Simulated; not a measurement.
# S8Ga2Sc3Na, r2SCAN: a self-consistent calculation at fixed positions

Program: an electronic-structure code (development build), plane waves with its own PAW datasets. The cell is a known structure type with other elements put in, then strained and with its atoms displaced. It was generated, and needn't be a real material.

## Input

Lengths are in Å, energies in eV and positions fractional. Keys for the starting density, mixing and convergence are left out.

```yaml
crystal:
  lattice:
    - [7.403472, 0.003496, -0.093804]
    - [-3.698708, 6.565888, -0.091985]
    - [-0.075602, -0.129254, 6.419562]
  atoms:
    - { symbol: S, position: [0.326229, 0.664315, 0.751774] }
    - { symbol: S, position: [0.633768, 0.327484, 0.248597] }
    - { symbol: S, position: [0.661432, 0.830743, 0.221547] }
    - { symbol: S, position: [0.185019, 0.822814, 0.25036] }
    - { symbol: S, position: [0.172236, 0.354316, 0.236652] }
    - { symbol: S, position: [0.803133, 0.649067, 0.759272] }
    - { symbol: S, position: [0.819729, 0.183496, 0.755155] }
    - { symbol: S, position: [0.357981, 0.202323, 0.741605] }
    - { symbol: Ga, position: [0.343006, 0.668225, 0.415779] }
    - { symbol: Ga, position: [0.661337, 0.333532, 0.622931] }
    - { symbol: Sc, position: [0.50605, 0.992979, 0.993629] }
    - { symbol: Sc, position: [0.007099, 0.481096, 0.011711] }
    - { symbol: Sc, position: [0.489089, 0.509331, 0.004404] }
    - { symbol: Na, position: [0.010521, 0.989959, 0.503016] }
kpoints:
  mp_grid: { grid: [3, 3, 3], shift: [0.5, 0.0, 0.5] }
magnetization:
  spin_polarized: false
scf:
  occupations: { method: fermi_dirac }
  lower_state_search: "off"
hamiltonian:
  pseudopotentials: { kind: paw }
  xc: r2scan
basis:
  ecutwfc: 500
```

## Result

- Free energy: -22759.3001 eV per cell, -1625.6643 eV per atom (its zero depends on the PAW datasets)
- Energy extrapolated to zero smearing: -22759.3000 eV per cell
- Valence electrons: 116
- k-points at the start of the run: 14
- Spin: not polarised

Electrons near each atom are the smooth valence density's integral over a sphere (radii in Å: S 1.32, Ga 1.40, Sc 1.40, Na 1.40). The spheres may overlap, only waves up to 11 Å⁻¹ are summed, and the values aren't ionic charges.

| Atom | Electrons |
|---|---|
| S 1 | 5.51 |
| S 2 | 5.35 |
| S 3 | 5.41 |
| S 4 | 5.39 |
| S 5 | 5.46 |
| S 6 | 5.41 |
| S 7 | 5.51 |
| S 8 | 5.51 |
| Ga 9 | 12.29 |
| Ga 10 | 12.61 |
| Sc 11 | 9.40 |
| Sc 12 | 9.48 |
| Sc 13 | 9.55 |
| Na 14 | 8.29 |

Long-wave Fourier components of the smooth valence density, as its integral over the cell times exp(-iG·r), in electrons:

| h k l | d, Å | Re | Im |
|---|---|---|---|
| 0 1 0 | 6.564 | -15.6 | -0.13 |
| 1 0 0 | 6.448 | -17.1 | -1.12 |
| 1 -1 0 | 6.447 | -12.6 | 2.49 |
| 0 0 1 | 6.414 | 2.94 | 1.91 |
| 0 1 -1 | 4.685 | -20.0 | -0.44 |
| 1 0 -1 | 4.645 | 6.07 | 3.56 |
| 1 -1 -1 | 4.549 | -19.5 | 4.23 |
| 1 -1 1 | 4.545 | 4.75 | 3.14 |
| 0 1 1 | 4.495 | 4.99 | -2.19 |
| 1 0 1 | 4.456 | -19.2 | 0.37 |
| 1 1 0 | 3.767 | 20.1 | 0.61 |
| 1 -2 0 | 3.766 | 19.7 | -3.24 |
| 2 -1 0 | 3.701 | 19.6 | 0.33 |
| 1 1 -1 | 3.318 | -29.2 | -2.61 |

This state isn't known to be the ground state.
